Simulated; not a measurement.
# Ce2Os4, PBE: a self-consistent calculation at fixed positions

Program: an electronic-structure code (development build), plane waves with its own PAW datasets. The system is an isolated atom, molecule or cluster in a periodic box.

## Input

Lengths are in Å, energies in eV and positions fractional. Keys for the starting density, mixing and convergence are left out.

```yaml
crystal:
  lattice:
    - [17.89791, 0.0, 0.0]
    - [0.0, 17.89791, 0.0]
    - [0.0, 0.0, 17.89791]
  atoms:
    - { symbol: Ce, position: [0.5, 0.5, 0.5], spin: 1 }
    - { symbol: Os, position: [0.386785504, 0.5, 0.378662425], spin: 2 }
    - { symbol: Os, position: [0.613214496, 0.5, 0.378662425], spin: 2 }
    - { symbol: Os, position: [0.5, 0.613214496, 0.378662425], spin: 2 }
    - { symbol: Os, position: [0.5, 0.386785504, 0.378662425], spin: 2 }
    - { symbol: Ce, position: [0.273571009, 0.5, 0.5], spin: 1 }
kpoints:
  mp_grid: { grid: [1, 1, 1], shift: [0.0, 0.0, 0.0] }
magnetization:
  spin_polarized: true
scf:
  occupations: { method: fermi_dirac }
hamiltonian:
  pseudopotentials: { kind: paw }
  xc: pbe
basis:
  ecutwfc: 420
```

## Result

- Free energy: -58667.6894 eV per cell, -9777.9482 eV per atom (its zero depends on the PAW datasets)
- Energy extrapolated to zero smearing: -58667.3797 eV per cell
- Valence electrons: 88
- k-points at the start of the run: 1
- Spin: collinear
- Total spin moment of the cell: about 8.7 μB

Electrons near each atom are the smooth valence density's integral over a sphere (radii in Å: Ce 1.40, Os 1.40). The spheres may overlap, only waves up to 11 Å⁻¹ are summed, and the values aren't ionic charges. The spin moments are the program's own, from other spheres that don't overlap.

| Atom | Electrons | Spin moment, μB |
|---|---|---|
| Ce 1 | 9.39 | -0.87 |
| Os 2 | 14.44 | 0.61 |
| Os 3 | 14.33 | 1.66 |
| Os 4 | 14.32 | 1.85 |
| Os 5 | 14.32 | 1.85 |
| Ce 6 | 9.33 | 1.46 |

Long-wave Fourier components of the smooth valence density, as its integral over the cell times exp(-iG·r), in electrons:

| h k l | d, Å | Re | Im |
|---|---|---|---|
| 0 0 1 | 17.898 | -68.6 | -43.9 |
| 0 1 0 | 17.898 | -78.4 | 0.00 |
| 1 0 0 | 17.898 | -68.8 | -11.3 |
| 0 1 1 | 12.656 | 61.6 | 37.9 |
| 0 1 -1 | 12.656 | 61.6 | -37.9 |
| 1 0 1 | 12.656 | 52.3 | 48.7 |
| 1 0 -1 | 12.656 | 52.4 | -27.0 |
| 1 1 0 | 12.656 | 59.9 | 10.9 |
| 1 -1 0 | 12.656 | 59.9 | 10.9 |
| 1 1 1 | 10.333 | -45.8 | -42.6 |
| 1 1 -1 | 10.333 | -45.9 | 21.5 |
| 1 -1 1 | 10.333 | -45.8 | -42.6 |
| 1 -1 -1 | 10.333 | -45.9 | 21.5 |
| 0 0 2 | 8.949 | 23.7 | 60.2 |

A later search on this cell and these settings reached a state 2.8 meV per atom lower, so the state above isn't the ground state.
